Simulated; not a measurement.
# Gd2Sb2, r2SCAN +U: a self-consistent calculation at fixed positions

Program: an electronic-structure code (development build), plane waves with its own PAW datasets. The cell is a known structure type with other elements put in, at an estimated volume. It was generated, and needn't be a real material.

## Input

Lengths are in Å, energies in eV and positions fractional. Keys for the starting density, mixing and convergence are left out.

```yaml
crystal:
  lattice:
    - [6.22611205, 3.11305603, 3.11305603]
    - [3.11305603, 6.22611205, 3.11305603]
    - [3.11305603, 3.11305603, 6.22611205]
  atoms:
    - { symbol: Gd, position: [0.0, 0.0, 0.0], spin: 7.0 }
    - { symbol: Gd, position: [0.5, 0.5, 0.5], spin: -7.0 }
    - { symbol: Sb, position: [0.25, 0.25, 0.25] }
    - { symbol: Sb, position: [0.75, 0.75, 0.75] }
kpoints:
  mp_grid: { grid: [5, 5, 5], shift: [0.5, 0.5, 0.5] }
magnetization:
  spin_polarized: true
scf:
  occupations: { method: gaussian, width: 0.0411 }
hamiltonian:
  pseudopotentials: { kind: paw }
  xc: r2scan
  hubbard:
    projectors: all-electron-ortho-atomic
    sites: [{ species: Gd, l: f, u_eff: 3.86 }]
basis:
  ecutwfc: 500
```

## Result

- Free energy: -31695.9117 eV per cell, -7923.9779 eV per atom (its zero depends on the PAW datasets)
- Energy extrapolated to zero smearing: -31695.9114 eV per cell
- Valence electrons: 66
- k-points at the start of the run: 19
- Spin: collinear
- Total spin moment of the cell: about 0.0 μB

Electrons near each atom are the smooth valence density's integral over a sphere (radii in Å: Gd 1.40, Sb 1.40). The spheres may overlap, only waves up to 11 Å⁻¹ are summed, and the values aren't ionic charges. The spin moments are the program's own, from other spheres that don't overlap.

| Atom | Electrons | Spin moment, μB |
|---|---|---|
| Gd 1 | 15.62 | 7.13 |
| Gd 2 | 15.62 | -7.13 |
| Sb 3 | 13.35 | 0.00 |
| Sb 4 | 13.35 | 0.00 |

Long-wave Fourier components of the smooth valence density, as its integral over the cell times exp(-iG·r), in electrons:

| h k l | d, Å | Re | Im |
|---|---|---|---|
| 2 2 2 | 3.595 | 3.17 | 0.00 |
| 1 0 1 | 3.595 | 3.17 | 0.00 |
| 1 1 0 | 3.595 | 3.17 | 0.00 |
| 0 1 1 | 3.595 | 3.17 | 0.00 |
| 1 1 2 | 3.113 | 39.7 | 0.00 |
| 1 2 1 | 3.113 | 39.7 | 0.00 |
| 2 1 1 | 3.113 | 39.7 | 0.00 |
| 2 3 3 | 2.201 | 27.9 | 0.00 |
| 3 2 3 | 2.201 | 27.9 | 0.00 |
| 3 3 2 | 2.201 | 27.9 | 0.00 |
| 0 1 -1 | 2.201 | 27.9 | 0.00 |
| 1 0 -1 | 2.201 | 27.9 | 0.00 |
| 1 -1 0 | 2.201 | 27.9 | 0.00 |
| 3 3 4 | 1.877 | 1.13 | 0.00 |

This state isn't known to be the ground state.
